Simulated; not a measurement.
# Rh4ZrSc, PBE: a self-consistent calculation at fixed positions

Program: an electronic-structure code (development build), plane waves with its own PAW datasets. The cell is a known structure type with other elements put in, then strained and with its atoms displaced. It was generated, and needn't be a real material.

## Input

Lengths are in Å, energies in eV and positions fractional. Keys for the starting density, mixing and convergence are left out.

```yaml
crystal:
  lattice:
    - [0.117929, 3.594954, 3.467809]
    - [3.58728, 0.066461, 3.519277]
    - [3.531054, 3.590196, 0.122687]
  atoms:
    - { symbol: Rh, position: [0.681394, 0.612552, 0.596087] }
    - { symbol: Rh, position: [0.121861, 0.680815, 0.550161] }
    - { symbol: Rh, position: [0.636755, 0.585858, 0.12164] }
    - { symbol: Rh, position: [0.654478, 0.148393, 0.624527] }
    - { symbol: Zr, position: [0.948806, 0.968215, 0.024247] }
    - { symbol: Sc, position: [0.188981, 0.216733, 0.302571] }
kpoints:
  mp_grid: { grid: [5, 5, 5], shift: [0.5, 0.0, 0.0] }
magnetization:
  spin_polarized: false
scf:
  occupations: { method: fermi_dirac }
  lower_state_search: "off"
hamiltonian:
  pseudopotentials: { kind: paw }
  xc: pbe
basis:
  ecutwfc: 420
```

## Result

- Free energy: -31930.6699 eV per cell, -5321.7783 eV per atom (its zero depends on the PAW datasets)
- Energy extrapolated to zero smearing: -31930.5953 eV per cell
- Valence electrons: 91
- k-points at the start of the run: 63
- Spin: not polarised

Electrons near each atom are the smooth valence density's integral over a sphere (radii in Å: Rh 1.40, Zr 1.40, Sc 1.40). The spheres may overlap, only waves up to 11 Å⁻¹ are summed, and the values aren't ionic charges.

| Atom | Electrons |
|---|---|
| Rh 1 | 17.11 |
| Rh 2 | 17.19 |
| Rh 3 | 17.01 |
| Rh 4 | 17.13 |
| Zr 5 | 10.42 |
| Sc 6 | 10.23 |

Long-wave Fourier components of the smooth valence density, as its integral over the cell times exp(-iG·r), in electrons:

| h k l | d, Å | Re | Im |
|---|---|---|---|
| 1 1 1 | 4.156 | -11.6 | -8.22 |
| 0 1 0 | 4.054 | -9.42 | 10.4 |
| 1 0 0 | 3.971 | -1.43 | 18.5 |
| 0 0 1 | 3.963 | -17.6 | 2.88 |
| 1 0 1 | 3.558 | -9.66 | -0.27 |
| 0 1 1 | 3.497 | 2.92 | 1.14 |
| 1 1 0 | 3.429 | 6.60 | -1.22 |
| 1 1 2 | 2.515 | 8.03 | 0.15 |
| 1 2 1 | 2.511 | 8.59 | 11.2 |
| 2 1 1 | 2.494 | 7.47 | 5.36 |
| 1 -1 0 | 2.473 | 9.00 | -7.90 |
| 0 1 -1 | 2.445 | 6.04 | -3.71 |
| 1 0 -1 | 2.389 | 7.10 | 3.93 |
| 2 1 2 | 2.167 | 19.7 | -7.48 |

This state isn't known to be the ground state.
